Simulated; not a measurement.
# Cu2La2Se2O2, a composed functional: a self-consistent calculation at fixed positions

Program: an electronic-structure code (development build), plane waves with its own PAW datasets. The cell matches entry 1532344 of the Crystallography Open Database, at 1.046 times its volume per atom.

## Input

Lengths are in Å, energies in eV and positions fractional. Keys for the starting density, mixing and convergence are left out.

```yaml
crystal:
  lattice:
    - [4.128752, 0.0, 0.0]
    - [0.0, 4.128752, 0.0]
    - [0.0, 0.0, 8.930815]
  atoms:
    - { symbol: Cu, position: [0.25, 0.75, 0.5] }
    - { symbol: Cu, position: [0.75, 0.25, 0.5] }
    - { symbol: La, position: [0.25, 0.25, 0.1398] }
    - { symbol: La, position: [0.75, 0.75, 0.8602] }
    - { symbol: Se, position: [0.25, 0.25, 0.6698] }
    - { symbol: Se, position: [0.75, 0.75, 0.3302] }
    - { symbol: O, position: [0.25, 0.75, 0.0] }
    - { symbol: O, position: [0.75, 0.25, 0.0] }
kpoints:
  mp_grid: { grid: [3, 3, 1], shift: [0, 0, 0] }
magnetization:
  spin_polarized: false
scf:
  occupations: { method: fermi_dirac }
hamiltonian:
  pseudopotentials: { kind: paw }
  xc:
    exchange: pbe
    correlation: pbe
    exx: { coeff: 0.223, omega: 0.231 }
basis:
  ecutwfc: 420
```

## Result

The hybrid ran on the mesh above. Its free energy and density were then corrected to a 4×4×2 mesh, by adding the change that a PBE run showed between the two meshes.

- Free energy: -37843.9735 eV per cell, -4730.4967 eV per atom (its zero depends on the PAW datasets)
- Valence electrons: 104
- k-points at the start of the run: 3
- Spin: not polarised

Electrons near each atom are the smooth valence density's integral over a sphere (radii in Å: Cu 1.40, La 1.40, Se 1.40, O 0.95). The spheres may overlap, only waves up to 11 Å⁻¹ are summed, and the values aren't ionic charges.

| Atom | Electrons |
|---|---|
| Cu 1 | 18.52 |
| Cu 2 | 18.52 |
| La 3 | 8.10 |
| La 4 | 8.10 |
| Se 5 | 15.23 |
| Se 6 | 15.23 |
| O 7 | 5.71 |
| O 8 | 5.71 |

Long-wave Fourier components of the smooth valence density, as its integral over the cell times exp(-iG·r), in electrons:

| h k l | d, Å | Re | Im |
|---|---|---|---|
| 0 0 1 | 8.931 | -27.5 | 0.00 |
| 0 0 2 | 4.465 | 27.7 | 0.00 |
| 0 1 1 | 3.748 | 13.3 | 0.00 |
| 0 1 -1 | 3.748 | -13.3 | 0.00 |
| 1 0 1 | 3.748 | 13.3 | 0.00 |
| 1 0 -1 | 3.748 | -13.3 | 0.00 |
| 0 1 2 | 3.031 | -26.6 | 0.00 |
| 0 1 -2 | 3.031 | 26.6 | 0.00 |
| 1 0 2 | 3.031 | -26.6 | 0.00 |
| 1 0 -2 | 3.031 | 26.6 | 0.00 |
| 0 0 3 | 2.977 | -5.31 | 0.00 |
| 1 1 0 | 2.920 | 8.90 | 0.00 |
| 1 -1 0 | 2.920 | -8.90 | 0.00 |
| 1 1 1 | 2.775 | -14.0 | 0.00 |

This state isn't known to be the ground state.
